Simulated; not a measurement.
# Na2V2F4O4, a composed functional: a self-consistent calculation at fixed positions

Program: an electronic-structure code (development build), plane waves with its own PAW datasets. The cell is strained, with displaced atoms. It was generated, and needn't be a real material.

## Input

Lengths are in Å, energies in eV and positions fractional. Keys for the starting density, mixing and convergence are left out.

```yaml
crystal:
  lattice:
    - [6.42810276, 0.0068426, 0.00039997]
    - [0.00383887, 3.63043028, -0.00314051]
    - [-2.51465355, -0.00860137, 6.71052319]
  atoms:
    - { symbol: Na, position: [0.63384793, 0.72758355, 0.20510859] }
    - { symbol: Na, position: [0.36881543, 0.244876, 0.7932277] }
    - { symbol: V, position: [0.14615745, 0.24722104, 0.21017507], spin: 2.0 }
    - { symbol: V, position: [0.85508753, 0.75197644, 0.77964591], spin: 2.0 }
    - { symbol: F, position: [0.6328372, 0.75084455, 0.88822873] }
    - { symbol: F, position: [0.36032286, 0.23843566, 0.11299399] }
    - { symbol: F, position: [0.13896492, 0.74528429, 0.75891465] }
    - { symbol: F, position: [0.85969849, 0.25469526, 0.2583504] }
    - { symbol: O, position: [0.91200015, 0.22663431, 0.8581934] }
    - { symbol: O, position: [0.0892234, 0.74165744, 0.14250271] }
    - { symbol: O, position: [0.71087268, 0.7562676, 0.55750243] }
    - { symbol: O, position: [0.28776694, 0.25584384, 0.43506924] }
kpoints:
  mp_grid: { grid: [3, 5, 3], shift: [0.5, 0.0, 0.5] }
magnetization:
  spin_polarized: true
scf:
  occupations: { method: gaussian, width: 0.1123 }
hamiltonian:
  pseudopotentials: { kind: paw }
  xc: { exchange: { b88: 0.63, rpbe: 0.37 }, correlation: pbe }
basis:
  ecutwfc: 420
```

## Result

- Free energy: -14338.0880 eV per cell, -1194.8407 eV per atom (its zero depends on the PAW datasets)
- Energy extrapolated to zero smearing: -14338.0880 eV per cell
- Valence electrons: 96
- k-points at the start of the run: 23
- Spin: collinear, with every site's spin moment under 0.01 μB

Electrons near each atom are the smooth valence density's integral over a sphere (radii in Å: Na 1.40, V 1.40, F 0.96, O 0.95). The spheres may overlap, only waves up to 11 Å⁻¹ are summed, and the values aren't ionic charges.

| Atom | Electrons |
|---|---|
| Na 1 | 8.36 |
| Na 2 | 8.32 |
| V 3 | 14.60 |
| V 4 | 14.52 |
| F 5 | 6.76 |
| F 6 | 6.79 |
| F 7 | 6.74 |
| F 8 | 6.72 |
| O 9 | 5.70 |
| O 10 | 5.70 |
| O 11 | 5.80 |
| O 12 | 5.78 |

Long-wave Fourier components of the smooth valence density, as its integral over the cell times exp(-iG·r), in electrons:

| h k l | d, Å | Re | Im |
|---|---|---|---|
| 0 0 1 | 6.711 | 16.2 | -0.16 |
| 1 0 0 | 6.019 | 9.58 | -0.13 |
| 1 0 -1 | 5.553 | 12.3 | -1.19 |
| 1 0 1 | 3.858 | -7.26 | -1.11 |
| 0 1 0 | 3.630 | 0.11 | 0.00 |
| 1 0 -2 | 3.499 | -6.30 | -0.08 |
| 0 0 2 | 3.355 | -32.6 | 0.47 |
| 2 0 -1 | 3.197 | 23.2 | -2.17 |
| 0 1 -1 | 3.195 | 18.8 | -1.60 |
| 0 1 1 | 3.191 | -17.9 | 1.86 |
| 1 1 0 | 3.111 | -26.4 | -0.35 |
| 1 -1 0 | 3.107 | 27.4 | -0.35 |
| 1 1 -1 | 3.042 | 14.7 | -0.65 |
| 1 -1 -1 | 3.035 | -11.6 | -0.22 |

This state isn't known to be the ground state.
